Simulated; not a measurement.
# C8Li6, r2SCAN: a self-consistent calculation at fixed positions

Program: an electronic-structure code (development build), plane waves with its own PAW datasets. The cell is a known structure type with other elements put in, then strained and with its atoms displaced. It was generated, and needn't be a real material.

## Input

Lengths are in Å, energies in eV and positions fractional. Keys for the starting density, mixing and convergence are left out.

```yaml
crystal:
  lattice:
    - [-3.032467, 2.982728, 3.028087]
    - [3.031611, -3.000832, 3.045336]
    - [3.054324, 3.022689, -3.046192]
  atoms:
    - { symbol: C, position: [0.174083, 0.171599, 0.208426] }
    - { symbol: C, position: [0.812538, 0.431197, 0.98743] }
    - { symbol: C, position: [0.504217, 0.996017, 0.310731] }
    - { symbol: C, position: [0.997047, 0.829321, 0.531156] }
    - { symbol: C, position: [0.365023, 0.48182, 0.027704] }
    - { symbol: C, position: [0.641772, 0.663796, 0.663519] }
    - { symbol: C, position: [0.952452, 0.288611, 0.471565] }
    - { symbol: C, position: [0.53136, 0.018034, 0.825562] }
    - { symbol: Li, position: [0.212498, 0.563576, 0.365234] }
    - { symbol: Li, position: [0.439442, 0.321844, 0.686466] }
    - { symbol: Li, position: [0.749262, 0.854421, 0.129106] }
    - { symbol: Li, position: [0.130045, 0.711441, 0.871458] }
    - { symbol: Li, position: [0.656883, 0.388236, 0.250206] }
    - { symbol: Li, position: [0.889485, 0.140477, 0.784245] }
kpoints:
  mp_grid: { grid: [4, 4, 4], shift: [0.5, 0.0, 0.5] }
magnetization:
  spin_polarized: false
scf:
  occupations: { method: fermi_dirac, width: 0.0946 }
  lower_state_search: "off"
hamiltonian:
  pseudopotentials: { kind: paw }
  xc: r2scan
basis:
  ecutwfc: 500
```

## Result

- Free energy: -3216.3399 eV per cell, -229.7386 eV per atom (its zero depends on the PAW datasets)
- Energy extrapolated to zero smearing: -3216.2944 eV per cell
- Valence electrons: 50
- k-points at the start of the run: 32
- Spin: not polarised

Electrons near each atom are the smooth valence density's integral over a sphere (radii in Å: C 1.06, Li 1.40). The spheres may overlap, only waves up to 11 Å⁻¹ are summed, and the values aren't ionic charges.

| Atom | Electrons |
|---|---|
| C 1 | 3.33 |
| C 2 | 3.54 |
| C 3 | 3.32 |
| C 4 | 3.27 |
| C 5 | 3.34 |
| C 6 | 3.36 |
| C 7 | 3.40 |
| C 8 | 3.43 |
| Li 9 | 4.28 |
| Li 10 | 4.61 |
| Li 11 | 4.16 |
| Li 12 | 3.76 |
| Li 13 | 4.66 |
| Li 14 | 4.54 |

Long-wave Fourier components of the smooth valence density, as its integral over the cell times exp(-iG·r), in electrons:

| h k l | d, Å | Re | Im |
|---|---|---|---|
| 1 0 -1 | 4.299 | -0.54 | 1.07 |
| 0 1 0 | 4.298 | -1.84 | -2.61 |
| 0 0 1 | 4.290 | 0.83 | -0.32 |
| 0 1 -1 | 4.283 | 0.54 | -1.18 |
| 1 -1 0 | 4.259 | -0.19 | 1.29 |
| 1 0 0 | 4.258 | -0.89 | 2.75 |
| 1 -1 -1 | 3.043 | -1.47 | -0.04 |
| 1 1 -1 | 3.037 | 1.70 | -1.97 |
| 1 -1 1 | 3.003 | 0.19 | -0.22 |
| 1 0 -2 | 2.487 | 2.61 | -2.18 |
| 1 1 -2 | 2.484 | 3.19 | -0.73 |
| 0 1 1 | 2.481 | -1.93 | 0.52 |
| 0 2 -1 | 2.477 | 0.56 | 3.41 |
| 1 -2 0 | 2.474 | -2.09 | 1.19 |

This state isn't known to be the ground state.
